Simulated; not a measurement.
# MnTaBa2O6, r2SCAN: a self-consistent calculation at fixed positions

Program: an electronic-structure code (development build), plane waves with its own PAW datasets. The cell is a known structure type with other elements put in, at an estimated volume. It was generated, and needn't be a real material.

## Input

Lengths are in Å, energies in eV and positions fractional. Keys for the starting density, mixing and convergence are left out.

```yaml
crystal:
  lattice:
    - [0.0, 4.0049558, 4.0049558]
    - [4.0049558, 0.0, 4.0049558]
    - [4.0049558, 4.0049558, 0.0]
  atoms:
    - { symbol: Mn, position: [0.0, 0.0, 0.0], spin: 4.0 }
    - { symbol: Ta, position: [0.5, 0.5, 0.5] }
    - { symbol: Ba, position: [0.25, 0.25, 0.25] }
    - { symbol: Ba, position: [0.75, 0.75, 0.75] }
    - { symbol: O, position: [0.748442192, 0.251557808, 0.251557808] }
    - { symbol: O, position: [0.251557808, 0.748442192, 0.748442192] }
    - { symbol: O, position: [0.251557808, 0.748442192, 0.251557808] }
    - { symbol: O, position: [0.748442192, 0.251557808, 0.748442192] }
    - { symbol: O, position: [0.251557808, 0.251557808, 0.748442192] }
    - { symbol: O, position: [0.748442192, 0.748442192, 0.251557808] }
kpoints:
  mp_grid: { grid: [4, 4, 4], shift: [0.0, 0.0, 0.0] }
magnetization:
  spin_polarized: true
scf:
  occupations: { method: fermi_dirac, width: 0.0477 }
hamiltonian:
  pseudopotentials: { kind: paw }
  xc: r2scan
basis:
  ecutwfc: 500
```

## Result

- Free energy: -29203.0479 eV per cell, -2920.3048 eV per atom (its zero depends on the PAW datasets)
- Energy extrapolated to zero smearing: -29203.0316 eV per cell
- Valence electrons: 84
- k-points at the start of the run: 8
- Spin: collinear
- Total spin moment of the cell: about 4.0 μB

Electrons near each atom are the smooth valence density's integral over a sphere (radii in Å: Mn 1.40, Ta 1.40, Ba 1.40, O 0.95). The spheres may overlap, only waves up to 11 Å⁻¹ are summed, and the values aren't ionic charges. The spin moments are the program's own, from other spheres that don't overlap.

| Atom | Electrons | Spin moment, μB |
|---|---|---|
| Mn 1 | 14.84 | 3.39 |
| Ta 2 | 11.92 | 0.03 |
| Ba 3 | 7.44 | 0.00 |
| Ba 4 | 7.44 | 0.00 |
| O 5 | 5.78 | 0.02 |
| O 6 | 5.78 | 0.02 |
| O 7 | 5.78 | 0.02 |
| O 8 | 5.78 | 0.02 |
| O 9 | 5.78 | 0.02 |
| O 10 | 5.78 | 0.02 |

Long-wave Fourier components of the smooth valence density, as its integral over the cell times exp(-iG·r), in electrons:

| h k l | d, Å | Re | Im |
|---|---|---|---|
| 0 0 1 | 4.625 | 2.85 | 0.00 |
| 0 1 0 | 4.625 | 2.85 | 0.00 |
| 1 0 0 | 4.625 | 2.85 | 0.00 |
| 1 1 1 | 4.625 | 2.85 | 0.00 |
| 0 1 1 | 4.005 | 20.0 | 0.00 |
| 1 0 1 | 4.005 | 20.0 | 0.00 |
| 1 1 0 | 4.005 | 20.0 | 0.00 |
| 1 2 1 | 2.832 | 13.2 | 0.00 |
| 2 1 1 | 2.832 | 13.2 | 0.00 |
| 0 1 -1 | 2.832 | 13.2 | 0.00 |
| 1 0 -1 | 2.832 | 13.2 | 0.00 |
| 1 1 2 | 2.832 | 13.2 | 0.00 |
| 1 -1 0 | 2.832 | 13.2 | 0.00 |
| 0 1 2 | 2.415 | 4.09 | 0.00 |

This state isn't known to be the ground state.
